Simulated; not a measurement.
# B2CeNi2Sb2, r2SCAN +U: a self-consistent calculation at fixed positions

Program: an electronic-structure code (development build), plane waves with its own PAW datasets. The cell is a stack of two films. It was generated, and needn't be a real material.

## Input

Lengths are in Å, energies in eV and positions fractional. Keys for the starting density, mixing and convergence are left out.

```yaml
crystal:
  lattice:
    - [3.711708, -0.013701, -0.060546]
    - [1.871548, -4.295191, -0.015828]
    - [-0.128183, -0.026694, 7.971867]
  atoms:
    - { symbol: B, position: [0.633704, 0.891709, 0.129938] }
    - { symbol: B, position: [0.162745, 0.767325, 0.219056] }
    - { symbol: Ce, position: [0.914821, 0.298003, 0.159319], spin: 1.0 }
    - { symbol: Ni, position: [0.505605, 0.275077, 0.61137], spin: 2.0 }
    - { symbol: Ni, position: [0.486117, 0.276618, 0.898138], spin: 2.0 }
    - { symbol: Sb, position: [0.855832, 0.567546, 0.758062] }
    - { symbol: Sb, position: [0.22367, 0.92301, 0.470536] }
kpoints:
  mp_grid: { grid: [5, 4, 3], shift: [0.0, 0.5, 0.0] }
magnetization:
  spin_polarized: true
scf:
  occupations: { method: fermi_dirac }
hamiltonian:
  pseudopotentials: { kind: paw }
  xc: r2scan
  hubbard:
    projectors: all-electron-ortho-atomic
    sites:
      - { species: Ce, l: f, u_eff: 2.21 }
      - { species: Ni, l: d, u_eff: 4.35 }
basis:
  ecutwfc: 500
```

## Result

- Free energy: -31584.3274 eV per cell, -4512.0468 eV per atom (its zero depends on the PAW datasets)
- Energy extrapolated to zero smearing: -31584.2675 eV per cell
- Valence electrons: 84
- k-points at the start of the run: 30
- Spin: collinear
- Total spin moment of the cell: about 3.0 μB

Electrons near each atom are the smooth valence density's integral over a sphere (radii in Å: B 1.15, Ce 1.40, Ni 1.38, Sb 1.40). The spheres may overlap, only waves up to 11 Å⁻¹ are summed, and the values aren't ionic charges. The spin moments are the program's own, from other spheres that don't overlap.

| Atom | Electrons | Spin moment, μB |
|---|---|---|
| B 1 | 2.64 | 0.05 |
| B 2 | 2.89 | 0.03 |
| Ce 3 | 9.65 | 0.78 |
| Ni 4 | 17.68 | 0.94 |
| Ni 5 | 17.72 | 0.95 |
| Sb 6 | 13.30 | 0.00 |
| Sb 7 | 13.28 | 0.00 |

Long-wave Fourier components of the smooth valence density, as its integral over the cell times exp(-iG·r), in electrons:

| h k l | d, Å | Re | Im |
|---|---|---|---|
| 0 0 1 | 7.969 | -4.18 | 19.2 |
| 0 1 0 | 4.288 | -5.59 | -24.4 |
| 0 0 2 | 3.984 | 1.49 | -4.30 |
| 0 1 1 | 3.787 | 2.62 | -21.2 |
| 0 1 -1 | 3.765 | -22.2 | 6.74 |
| 1 1 0 | 3.415 | 2.36 | 11.7 |
| 1 0 0 | 3.396 | -16.4 | -0.16 |
| 1 1 -1 | 3.170 | 10.2 | 13.5 |
| 1 0 -1 | 3.161 | 6.99 | 25.4 |
| 1 1 1 | 3.108 | -24.3 | -2.66 |
| 1 0 1 | 3.088 | -6.76 | -5.63 |
| 0 1 2 | 2.929 | 9.76 | -3.38 |
| 0 1 -2 | 2.909 | 19.0 | -7.43 |
| 0 0 3 | 2.656 | -11.1 | 10.7 |

This state isn't known to be the ground state. An open f shell has many self-consistent states, and a run often ends in a higher one.
